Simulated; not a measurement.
# Pb2Sb2O4Br2, r2SCAN with spin-orbit coupling: a self-consistent calculation at fixed positions

Program: an electronic-structure code (development build), plane waves with its own PAW datasets. The cell is a known structure type with other elements put in, at an estimated volume. It was generated, and needn't be a real material.

## Input

Lengths are in Å, energies in eV and positions fractional. Keys for the starting density, mixing and convergence are left out.

```yaml
crystal:
  lattice:
    - [5.728344, 0.0, 0.0]
    - [2.864172, -6.259465, 0.0]
    - [0.0, 0.0, -5.569876]
  atoms:
    - { symbol: Pb, position: [0.3812, 0.2376, 0.75] }
    - { symbol: Pb, position: [0.6188, 0.7624, 0.25] }
    - { symbol: Sb, position: [0.0795, 0.841, 0.75] }
    - { symbol: Sb, position: [0.9205, 0.159, 0.25] }
    - { symbol: O, position: [0.2183, 0.0, 0.0] }
    - { symbol: O, position: [0.7817, 0.0, 0.5] }
    - { symbol: O, position: [0.7817, 0.0, 0.0] }
    - { symbol: O, position: [0.2183, 0.0, 0.5] }
    - { symbol: Br, position: [0.7458, 0.5084, 0.75] }
    - { symbol: Br, position: [0.2542, 0.4916, 0.25] }
kpoints:
  mp_grid: { grid: [4, 3, 3], shift: [0.5, 0.0, 0.5] }
magnetization:
  noncollinear: true
  spin_orbit: true
scf:
  occupations: { method: fermi_dirac, width: 0.0106 }
hamiltonian:
  pseudopotentials: { kind: paw_fr }
  xc: r2scan
basis:
  ecutwfc: 500
```

## Result

- Free energy: -44606.9396 eV per cell, -4460.6940 eV per atom (its zero depends on the PAW datasets)
- Energy extrapolated to zero smearing: -44606.9396 eV per cell
- Valence electrons: 96
- k-points at the start of the run: 12
- Spin: spinor wavefunctions, with every site's spin moment under 0.01 μB

Electrons near each atom are the smooth valence density's integral over a sphere (radii in Å: Pb 1.40, Sb 1.40, O 0.95, Br 1.40). The spheres may overlap, only waves up to 11 Å⁻¹ are summed, and the values aren't ionic charges.

| Atom | Electrons |
|---|---|
| Pb 1 | 11.76 |
| Pb 2 | 11.76 |
| Sb 3 | 13.12 |
| Sb 4 | 13.12 |
| O 5 | 5.69 |
| O 6 | 5.69 |
| O 7 | 5.69 |
| O 8 | 5.69 |
| Br 9 | 6.10 |
| Br 10 | 6.10 |

Long-wave Fourier components of the smooth valence density, as its integral over the cell times exp(-iG·r), in electrons:

| h k l | d, Å | Re | Im |
|---|---|---|---|
| 0 1 0 | 6.260 | 26.7 | 0.00 |
| 1 0 0 | 5.209 | 9.20 | 0.00 |
| 1 1 0 | 5.209 | 9.20 | 0.00 |
| 0 1 1 | 4.161 | 0.48 | 0.00 |
| 0 1 -1 | 4.161 | -0.48 | 0.00 |
| 1 0 1 | 3.804 | 14.2 | 0.00 |
| 1 0 -1 | 3.804 | -14.2 | 0.00 |
| 1 1 1 | 3.804 | -14.2 | 0.00 |
| 1 1 -1 | 3.804 | 14.2 | 0.00 |
| 1 2 0 | 3.373 | 15.8 | 0.00 |
| 1 -1 0 | 3.373 | 15.8 | 0.00 |
| 0 2 0 | 3.130 | 1.68 | 0.00 |
| 1 2 1 | 2.885 | -33.5 | 0.00 |
| 1 2 -1 | 2.885 | 33.5 | 0.00 |

This state isn't known to be the ground state.
